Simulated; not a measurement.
# Gd3NIn, a composed functional: a self-consistent calculation at fixed positions

Program: an electronic-structure code (development build), plane waves with its own PAW datasets. The cell is strained, with displaced atoms. It was generated, and needn't be a real material.

## Input

Lengths are in Å, energies in eV and positions fractional. Keys for the starting density, mixing and convergence are left out.

```yaml
crystal:
  lattice:
    - [4.992536, -0.029048, -0.080222]
    - [-0.029048, 4.968296, 0.030526]
    - [-0.080222, 0.030526, 4.925998]
  atoms:
    - { symbol: Gd, position: [0.512635, 0.519012, 0.979449], spin: 7.0 }
    - { symbol: Gd, position: [0.97021, 0.487666, 0.483958], spin: 7.0 }
    - { symbol: Gd, position: [0.504269, 0.018835, 0.495774], spin: 7.0 }
    - { symbol: "N", position: [0.539111, 0.479085, 0.524323] }
    - { symbol: In, position: [0.969407, 0.041974, 0.046228] }
kpoints:
  mp_grid: { grid: [2, 2, 2], shift: [0, 0, 0] }
magnetization:
  spin_polarized: true
scf:
  occupations: { method: gaussian, width: 0.0245 }
hamiltonian:
  pseudopotentials: { kind: paw }
  xc:
    exchange: pbe
    correlation: pbe
    exx: [{ coeff: 0.31, omega: 0.554 }, { coeff: 0.122 }]
basis:
  ecutwfc: 420
```

## Result

The hybrid ran on the mesh above. Its free energy and density were then corrected to a 4×4×4 mesh, by adding the change that a PBE run showed between the two meshes.

- Free energy: -33994.4954 eV per cell, -6798.8991 eV per atom (its zero depends on the PAW datasets)
- Valence electrons: 72
- k-points at the start of the run: 8
- Spin: collinear
- Total spin moment of the cell: about 21.9 μB

Electrons near each atom are the smooth valence density's integral over a sphere (radii in Å: Gd 1.40, N 1.02, In 1.40). The spheres may overlap, only waves up to 11 Å⁻¹ are summed, and the values aren't ionic charges. The spin moments are the program's own, from other spheres that don't overlap.

| Atom | Electrons | Spin moment, μB |
|---|---|---|
| Gd 1 | 15.73 | 6.94 |
| Gd 2 | 15.80 | 6.88 |
| Gd 3 | 15.73 | 6.97 |
| N 4 | 4.93 | -0.14 |
| In 5 | 11.52 | -0.10 |

Long-wave Fourier components of the smooth valence density, as its integral over the cell times exp(-iG·r), in electrons:

| h k l | d, Å | Re | Im |
|---|---|---|---|
| 1 0 0 | 4.990 | -8.38 | 7.30 |
| 0 1 0 | 4.968 | -8.38 | -4.45 |
| 0 0 1 | 4.924 | -8.54 | -2.32 |
| 1 0 -1 | 3.563 | 0.07 | 4.47 |
| 1 -1 0 | 3.541 | -0.23 | 0.42 |
| 0 1 1 | 3.518 | -0.62 | -1.60 |
| 1 1 0 | 3.501 | 1.07 | -4.74 |
| 0 1 -1 | 3.476 | 1.19 | 5.62 |
| 1 0 1 | 3.450 | 0.94 | -6.24 |
| 1 -1 -1 | 2.919 | 32.3 | 5.61 |
| 1 1 -1 | 2.872 | 32.7 | -1.86 |
| 1 1 1 | 2.834 | 32.2 | 0.05 |
| 1 -1 1 | 2.833 | 33.2 | 7.78 |
| 2 0 0 | 2.495 | 33.7 | 2.24 |

This state isn't known to be the ground state.
